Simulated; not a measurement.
# Tl2Se4Ga2, a composed functional: a self-consistent calculation at fixed positions

Program: an electronic-structure code (development build), plane waves with its own PAW datasets. The cell is a crystal's, with a point defect. It was generated, and needn't be a real material. It carries a charge of +1 e.

## Input

Lengths are in Å, energies in eV and positions fractional. Keys for the starting density, mixing and convergence are left out.

```yaml
crystal:
  lattice:
    - [-0.001562, 0.14106, 6.347162]
    - [4.015921, -3.963906, 3.08409]
    - [3.994591, 3.941014, -3.08605]
  atoms:
    - { symbol: Tl, position: [0.229738, 0.998606, 0.978597] }
    - { symbol: Se, position: [0.779509, 0.999648, 0.028003] }
    - { symbol: Ga, position: [0.7597, 0.489018, 0.445886] }
    - { symbol: Ga, position: [0.210989, 0.490633, 0.481671] }
    - { symbol: Se, position: [0.660411, 0.463528, 0.821456] }
    - { symbol: Tl, position: [0.150505, 0.207034, 0.506661] }
    - { symbol: Se, position: [0.354289, 0.492272, 0.222119] }
    - { symbol: Se, position: [0.887787, 0.789728, 0.54397] }
kpoints:
  mp_grid: { grid: [4, 3, 3], shift: [0.5, 0.5, 0.0] }
magnetization:
  spin_polarized: false
scf:
  occupations: { method: fermi_dirac, width: 0.0101 }
  lower_state_search: "off"
hamiltonian:
  pseudopotentials: { kind: paw }
  xc: { exchange: { rpw86: 0.61, pbe: 0.39 }, correlation: pbesol }
total_charge: 1
basis:
  ecutwfc: 420
```

## Result

- Free energy: -52622.9999 eV per cell, -6577.8750 eV per atom (its zero depends on the PAW datasets)
- Energy extrapolated to zero smearing: -52622.9985 eV per cell
- Valence electrons: 115
- k-points at the start of the run: 18
- Spin: not polarised

Electrons near each atom are the smooth valence density's integral over a sphere (radii in Å: Tl 1.40, Se 1.40, Ga 1.40). The spheres may overlap, only waves up to 11 Å⁻¹ are summed, and the values aren't ionic charges.

| Atom | Electrons |
|---|---|
| Tl 1 | 11.11 |
| Se 2 | 14.58 |
| Ga 3 | 12.53 |
| Ga 4 | 12.97 |
| Se 5 | 14.74 |
| Tl 6 | 11.69 |
| Se 7 | 15.07 |
| Se 8 | 15.09 |

Long-wave Fourier components of the smooth valence density, as the integral over the cell of the density times exp(-iG·r), in electrons:

| h k l | d, Å | Re | Im |
|---|---|---|---|
| 0 1 0 | 5.691 | -19.8 | -1.70 |
| 0 0 1 | 5.659 | -13.2 | -3.06 |
| 1 0 0 | 5.090 | 7.80 | 5.33 |
| 1 0 -1 | 4.973 | -2.98 | 2.39 |
| 1 1 0 | 4.972 | 5.92 | 9.28 |
| 1 1 -1 | 4.876 | 6.59 | -2.18 |
| 0 1 -1 | 4.020 | 29.7 | -9.06 |
| 0 1 1 | 4.005 | 27.0 | 2.58 |
| 1 -1 0 | 3.186 | 27.0 | -2.30 |
| 1 0 1 | 3.175 | -30.3 | 8.46 |
| 2 1 -1 | 3.171 | 5.35 | 3.43 |
| 1 -1 -1 | 3.154 | -27.4 | 4.60 |
| 1 1 1 | 3.142 | 33.9 | -2.96 |
| 1 2 0 | 3.100 | -27.1 | 1.26 |

This state isn't known to be the ground state.
